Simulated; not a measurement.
# YTaK2O6, a composed functional: a self-consistent calculation at fixed positions

Program: an electronic-structure code (development build), plane waves with its own PAW datasets. The cell is a known structure type with other elements put in, at an estimated volume. It was generated, and needn't be a real material.

## Input

Lengths are in Å, energies in eV and positions fractional. Keys for the starting density, mixing and convergence are left out.

```yaml
crystal:
  lattice:
    - [0.0, 4.222541, 4.222541]
    - [4.222541, 0.0, 4.222541]
    - [4.222541, 4.222541, 0.0]
  atoms:
    - { symbol: "Y", position: [0.0, 0.0, 0.0] }
    - { symbol: Ta, position: [0.5, 0.5, 0.5] }
    - { symbol: K, position: [0.25, 0.25, 0.25] }
    - { symbol: K, position: [0.75, 0.75, 0.75] }
    - { symbol: O, position: [0.74, 0.26, 0.26] }
    - { symbol: O, position: [0.26, 0.74, 0.26] }
    - { symbol: O, position: [0.26, 0.74, 0.74] }
    - { symbol: O, position: [0.74, 0.26, 0.74] }
    - { symbol: O, position: [0.26, 0.26, 0.74] }
    - { symbol: O, position: [0.74, 0.74, 0.26] }
kpoints:
  mp_grid: { grid: [4, 4, 4], shift: [0.0, 0.0, 0.0] }
magnetization:
  spin_polarized: false
scf:
  occupations: { method: fermi_dirac }
  lower_state_search: "off"
hamiltonian:
  pseudopotentials: { kind: paw }
  xc: { exchange: rpbe, correlation: lyp }
basis:
  ecutwfc: 420
```

## Result

- Free energy: -20302.5336 eV per cell, -2030.2534 eV per atom (its zero depends on the PAW datasets)
- Energy extrapolated to zero smearing: -20302.3968 eV per cell
- Valence electrons: 78
- k-points at the start of the run: 8
- Spin: not polarised

Electrons near each atom are the smooth valence density's integral over a sphere (radii in Å: Y 1.40, Ta 1.40, K 1.40, O 0.95). The spheres may overlap, only waves up to 11 Å⁻¹ are summed, and the values aren't ionic charges.

| Atom | Electrons |
|---|---|
| Y 1 | 9.22 |
| Ta 2 | 11.58 |
| K 3 | 7.86 |
| K 4 | 7.86 |
| O 5 | 5.66 |
| O 6 | 5.66 |
| O 7 | 5.66 |
| O 8 | 5.66 |
| O 9 | 5.66 |
| O 10 | 5.66 |

Long-wave Fourier components of the smooth valence density, as its integral over the cell times exp(-iG·r), in electrons:

| h k l | d, Å | Re | Im |
|---|---|---|---|
| 0 0 1 | 4.876 | -3.64 | 0.00 |
| 0 1 0 | 4.876 | -3.64 | 0.00 |
| 1 0 0 | 4.876 | -3.64 | 0.00 |
| 1 1 1 | 4.876 | -3.64 | 0.00 |
| 0 1 1 | 4.223 | 13.6 | 0.00 |
| 1 0 1 | 4.223 | 13.6 | 0.00 |
| 1 1 0 | 4.223 | 13.6 | 0.00 |
| 0 1 -1 | 2.986 | 12.8 | 0.00 |
| 1 0 -1 | 2.986 | 12.8 | 0.00 |
| 1 1 2 | 2.986 | 12.8 | 0.00 |
| 1 2 1 | 2.986 | 12.8 | 0.00 |
| 1 -1 0 | 2.986 | 12.8 | 0.00 |
| 2 1 1 | 2.986 | 12.8 | 0.00 |
| 1 2 2 | 2.546 | -0.38 | 0.00 |

This state isn't known to be the ground state.
